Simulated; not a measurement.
# MnSe, a composed functional: a self-consistent calculation at fixed positions

Program: an electronic-structure code (development build), plane waves with its own PAW datasets. The cell is a known structure type with other elements put in, then strained and with its atoms displaced. It was generated, and needn't be a real material.

## Input

Lengths are in Å, energies in eV and positions fractional. Keys for the starting density, mixing and convergence are left out.

```yaml
crystal:
  lattice:
    - [-0.04786, 2.838321, 2.877126]
    - [2.784905, -0.006527, 2.835793]
    - [2.80166, 2.813743, -0.023281]
  atoms:
    - { symbol: Mn, position: [0.992043, 0.072367, 0.024105], spin: 4.5 }
    - { symbol: Se, position: [0.55633, 0.55254, 0.489926] }
kpoints:
  mp_grid: { grid: [3, 3, 3], shift: [0, 0, 0] }
magnetization:
  spin_polarized: true
scf:
  occupations: { method: cold, width: 0.03 }
hamiltonian:
  pseudopotentials: { kind: paw }
  xc: { exchange: pbe, correlation: pbe, exx: { coeff: 0.446 } }
basis:
  ecutwfc: 420
```

## Result

The hybrid ran on the mesh above. Its free energy and density were then corrected to a 5×6×6 mesh, by adding the change that a PBE run showed between the two meshes.

- Free energy: -9372.5177 eV per cell, -4686.2588 eV per atom (its zero depends on the PAW datasets)
- Valence electrons: 31
- k-points at the start of the run: 14
- Spin: collinear
- Total spin moment of the cell: about 5.0 μB

Electrons near each atom are the smooth valence density's integral over a sphere (radii in Å: Mn 1.40, Se 1.40). The spheres may overlap, only waves up to 11 Å⁻¹ are summed, and the values aren't ionic charges. The spin moments are the program's own, from other spheres that don't overlap.

| Atom | Electrons | Spin moment, μB |
|---|---|---|
| Mn 1 | 13.63 | 4.63 |
| Se 2 | 15.10 | 0.08 |

Long-wave Fourier components of the smooth valence density, as the integral over the cell of the density times exp(-iG·r), in electrons:

| h k l | d, Å | Re | Im |
|---|---|---|---|
| 1 0 0 | 3.321 | -0.11 | 4.63 |
| 0 0 1 | 3.282 | -0.91 | -2.38 |
| 0 1 0 | 3.257 | -1.27 | -0.99 |
| 1 1 1 | 3.247 | -0.25 | 1.04 |
| 1 1 0 | 2.868 | 17.4 | -10.6 |
| 1 0 1 | 2.829 | 19.9 | -3.99 |
| 0 1 1 | 2.817 | 18.2 | -8.39 |
| 1 0 -1 | 2.033 | 14.8 | -1.62 |
| 2 1 1 | 2.020 | 11.1 | -10.2 |
| 0 1 -1 | 2.008 | 14.5 | -5.26 |
| 1 -1 0 | 2.007 | 14.4 | 3.52 |
| 1 2 1 | 1.987 | 8.48 | -12.7 |
| 1 1 2 | 1.985 | 12.3 | -8.98 |
| 2 1 0 | 1.740 | 2.80 | 3.44 |

This state isn't known to be the ground state. The atoms' spin moments are those before the correction to the finer mesh.
